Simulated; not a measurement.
# N4Co4Si4, r2SCAN: a self-consistent calculation at fixed positions

Program: an electronic-structure code (development build), plane waves with its own PAW datasets. The cell is a known structure type with other elements put in, then strained and with its atoms displaced. It was generated, and needn't be a real material.

## Input

Lengths are in Å, energies in eV and positions fractional. Keys for the starting density, mixing and convergence are left out.

```yaml
crystal:
  lattice:
    - [5.737812, -0.04628, -0.012099]
    - [-0.027956, 3.430237, -0.015724]
    - [-0.013932, -0.029975, 6.539464]
  atoms:
    - { symbol: "N", position: [0.03193, 0.248535, 0.810226] }
    - { symbol: "N", position: [0.438517, 0.746921, 0.311444] }
    - { symbol: "N", position: [0.530396, 0.232826, 0.65732] }
    - { symbol: "N", position: [0.998028, 0.76342, 0.183657] }
    - { symbol: Co, position: [0.113949, 0.276229, 0.424172] }
    - { symbol: Co, position: [0.380977, 0.684404, 0.946261] }
    - { symbol: Co, position: [0.641281, 0.215306, 0.07024] }
    - { symbol: Co, position: [0.86588, 0.765505, 0.577754] }
    - { symbol: Si, position: [0.257467, 0.247057, 0.131113] }
    - { symbol: Si, position: [0.237638, 0.789985, 0.624637] }
    - { symbol: Si, position: [0.759244, 0.281604, 0.357498] }
    - { symbol: Si, position: [0.715553, 0.696497, 0.910383] }
kpoints:
  mp_grid: { grid: [3, 5, 3], shift: [0.5, 0.0, 0.0] }
magnetization:
  spin_polarized: false
scf:
  occupations: { method: fermi_dirac }
  lower_state_search: "off"
hamiltonian:
  pseudopotentials: { kind: paw }
  xc: r2scan
basis:
  ecutwfc: 500
```

## Result

- Free energy: -24605.9162 eV per cell, -2050.4930 eV per atom (its zero depends on the PAW datasets)
- Energy extrapolated to zero smearing: -24605.7845 eV per cell
- Valence electrons: 104
- k-points at the start of the run: 23
- Spin: not polarised

Electrons near each atom are the smooth valence density's integral over a sphere (radii in Å: N 1.02, Co 1.39, Si 1.40). The spheres may overlap, only waves up to 11 Å⁻¹ are summed, and the values aren't ionic charges.

| Atom | Electrons |
|---|---|
| N 1 | 4.45 |
| N 2 | 4.50 |
| N 3 | 4.47 |
| N 4 | 4.53 |
| Co 5 | 17.45 |
| Co 6 | 17.55 |
| Co 7 | 17.74 |
| Co 8 | 17.09 |
| Si 9 | 4.10 |
| Si 10 | 3.72 |
| Si 11 | 4.09 |
| Si 12 | 4.52 |

Long-wave Fourier components of the smooth valence density, as its integral over the cell times exp(-iG·r), in electrons:

| h k l | d, Å | Re | Im |
|---|---|---|---|
| 0 0 1 | 6.539 | 1.13 | -2.53 |
| 1 0 0 | 5.737 | 0.80 | 1.21 |
| 1 0 -1 | 4.322 | -28.6 | 0.29 |
| 1 0 1 | 4.303 | -32.8 | 0.05 |
| 0 1 0 | 3.430 | -3.17 | -0.86 |
| 0 0 2 | 3.270 | 25.1 | -3.16 |
| 0 1 -1 | 3.049 | 9.70 | 1.52 |
| 0 1 1 | 3.026 | -13.7 | -0.55 |
| 1 -1 0 | 2.965 | 0.28 | 8.74 |
| 1 1 0 | 2.923 | 2.44 | 5.43 |
| 2 0 0 | 2.869 | 6.87 | -0.29 |
| 1 0 -2 | 2.846 | -28.5 | -0.30 |
| 1 0 2 | 2.835 | 22.1 | 2.92 |
| 1 -1 1 | 2.706 | -22.5 | 8.96 |

This state isn't known to be the ground state.
